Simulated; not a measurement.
# Ir4Si4Y4, a composed functional: a self-consistent calculation at fixed positions

Program: an electronic-structure code (development build), plane waves with its own PAW datasets. The cell is a known structure type with other elements put in, at an estimated volume. It was generated, and needn't be a real material.

## Input

Lengths are in Å, energies in eV and positions fractional. Keys for the starting density, mixing and convergence are left out.

```yaml
crystal:
  lattice:
    - [7.038216, 0.0, 0.0]
    - [0.0, 4.10421, 0.0]
    - [0.0, 0.0, 8.16445]
  atoms:
    - { symbol: Ir, position: [0.151, 0.25, 0.053] }
    - { symbol: Ir, position: [0.349, 0.75, 0.553] }
    - { symbol: Ir, position: [0.651, 0.25, 0.447] }
    - { symbol: Ir, position: [0.849, 0.75, 0.947] }
    - { symbol: Si, position: [0.271, 0.25, 0.369] }
    - { symbol: Si, position: [0.229, 0.75, 0.869] }
    - { symbol: Si, position: [0.771, 0.25, 0.131] }
    - { symbol: Si, position: [0.729, 0.75, 0.631] }
    - { symbol: "Y", position: [0.024, 0.25, 0.683] }
    - { symbol: "Y", position: [0.476, 0.75, 0.183] }
    - { symbol: "Y", position: [0.524, 0.25, 0.817] }
    - { symbol: "Y", position: [0.976, 0.75, 0.317] }
kpoints:
  mp_grid: { grid: [3, 5, 3], shift: [0.5, 0.0, 0.5] }
magnetization:
  spin_polarized: false
scf:
  occupations: { method: fermi_dirac, width: 0.0371 }
  lower_state_search: "off"
hamiltonian:
  pseudopotentials: { kind: paw }
  xc:
    exchange: { pbe: { weight: 1.0, kappa: 0.494, mu: 0.1302 } }
    correlation: pbesol
basis:
  ecutwfc: 420
```

## Result

- Free energy: -64897.5888 eV per cell, -5408.1324 eV per atom (its zero depends on the PAW datasets)
- Energy extrapolated to zero smearing: -64897.5711 eV per cell
- Valence electrons: 128
- k-points at the start of the run: 12
- Spin: not polarised

Electrons near each atom are the smooth valence density's integral over a sphere (radii in Å: Ir 1.40, Si 1.40, Y 1.40). The spheres may overlap, only waves up to 11 Å⁻¹ are summed, and the values aren't ionic charges.

| Atom | Electrons |
|---|---|
| Ir 1 | 15.83 |
| Ir 2 | 15.83 |
| Ir 3 | 15.83 |
| Ir 4 | 15.83 |
| Si 5 | 3.41 |
| Si 6 | 3.41 |
| Si 7 | 3.41 |
| Si 8 | 3.41 |
| Y 9 | 8.90 |
| Y 10 | 8.90 |
| Y 11 | 8.90 |
| Y 12 | 8.90 |

Long-wave Fourier components of the smooth valence density, as its integral over the cell times exp(-iG·r), in electrons:

| h k l | d, Å | Re | Im |
|---|---|---|---|
| 1 0 1 | 5.331 | 18.8 | 0.00 |
| 1 0 -1 | 5.331 | 18.8 | 0.00 |
| 0 0 2 | 4.082 | 20.3 | 0.00 |
| 0 1 1 | 3.667 | 3.12 | 0.00 |
| 0 1 -1 | 3.667 | -3.12 | 0.00 |
| 1 0 2 | 3.531 | -19.7 | 0.00 |
| 1 0 -2 | 3.531 | 19.7 | 0.00 |
| 2 0 0 | 3.519 | 2.74 | 0.00 |
| 1 1 1 | 3.252 | -28.1 | 0.00 |
| 1 1 -1 | 3.252 | -28.1 | 0.00 |
| 1 -1 1 | 3.252 | 28.1 | 0.00 |
| 1 -1 -1 | 3.252 | 28.1 | 0.00 |
| 2 0 1 | 3.232 | -6.01 | 0.00 |
| 2 0 -1 | 3.232 | 6.01 | 0.00 |

This state isn't known to be the ground state.
